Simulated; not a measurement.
# YISCo2, a composed functional: a self-consistent calculation at fixed positions

Program: an electronic-structure code (development build), plane waves with its own PAW datasets. The cell is a stack of two films. It was generated, and needn't be a real material.

## Input

Lengths are in Å, energies in eV and positions fractional. Keys for the starting density, mixing and convergence are left out.

```yaml
crystal:
  lattice:
    - [5.806255, 0.154782, -0.217268]
    - [-0.130226, -4.799488, -0.130967]
    - [-0.200205, 0.143438, 5.444297]
  atoms:
    - { symbol: "Y", position: [0.735801, 0.066626, 0.207604] }
    - { symbol: I, position: [0.192919, 0.095925, 0.204536] }
    - { symbol: S, position: [0.8263, 0.714447, 0.703168] }
    - { symbol: Co, position: [0.314729, 0.485241, 0.715902] }
    - { symbol: Co, position: [0.36363, 0.966495, 0.69882] }
kpoints:
  mp_grid: { grid: [3, 4, 4], shift: [0.0, 0.5, 0.0] }
magnetization:
  spin_polarized: false
scf:
  occupations: { method: fermi_dirac }
  lower_state_search: "off"
hamiltonian:
  pseudopotentials: { kind: paw }
  xc: { exchange: { b88: 0.61, slater: 0.39 }, correlation: lda }
basis:
  ecutwfc: 420
```

## Result

- Free energy: -22491.7197 eV per cell, -4498.3439 eV per atom (its zero depends on the PAW datasets)
- Energy extrapolated to zero smearing: -22491.5140 eV per cell
- Valence electrons: 68
- k-points at the start of the run: 24
- Spin: not polarised

Electrons near each atom are the smooth valence density's integral over a sphere (radii in Å: Y 1.40, I 1.40, S 1.32, Co 1.39). The spheres may overlap, only waves up to 11 Å⁻¹ are summed, and the values aren't ionic charges.

| Atom | Electrons |
|---|---|
| Y 1 | 8.74 |
| I 2 | 15.18 |
| S 3 | 5.02 |
| Co 4 | 16.11 |
| Co 5 | 16.25 |

Long-wave Fourier components of the smooth valence density, as its integral over the cell times exp(-iG·r), in electrons:

| h k l | d, Å | Re | Im |
|---|---|---|---|
| 1 0 0 | 5.787 | -9.70 | -26.8 |
| 0 0 1 | 5.426 | -3.35 | 12.7 |
| 0 1 0 | 4.789 | 17.0 | -4.65 |
| 1 0 -1 | 4.119 | -10.3 | 20.1 |
| 1 0 1 | 3.816 | 19.3 | -12.5 |
| 1 -1 0 | 3.797 | 5.06 | 0.38 |
| 0 1 -1 | 3.696 | 16.9 | 12.1 |
| 1 1 0 | 3.591 | -6.44 | -3.41 |
| 0 1 1 | 3.494 | -10.1 | -19.7 |
| 1 1 -1 | 3.127 | 8.30 | 3.14 |
| 1 -1 -1 | 3.119 | 6.04 | 7.56 |
| 1 -1 1 | 3.103 | -0.02 | -7.25 |
| 2 0 0 | 2.894 | -23.7 | 16.0 |
| 1 1 1 | 2.878 | -4.79 | -4.09 |

This state isn't known to be the ground state.
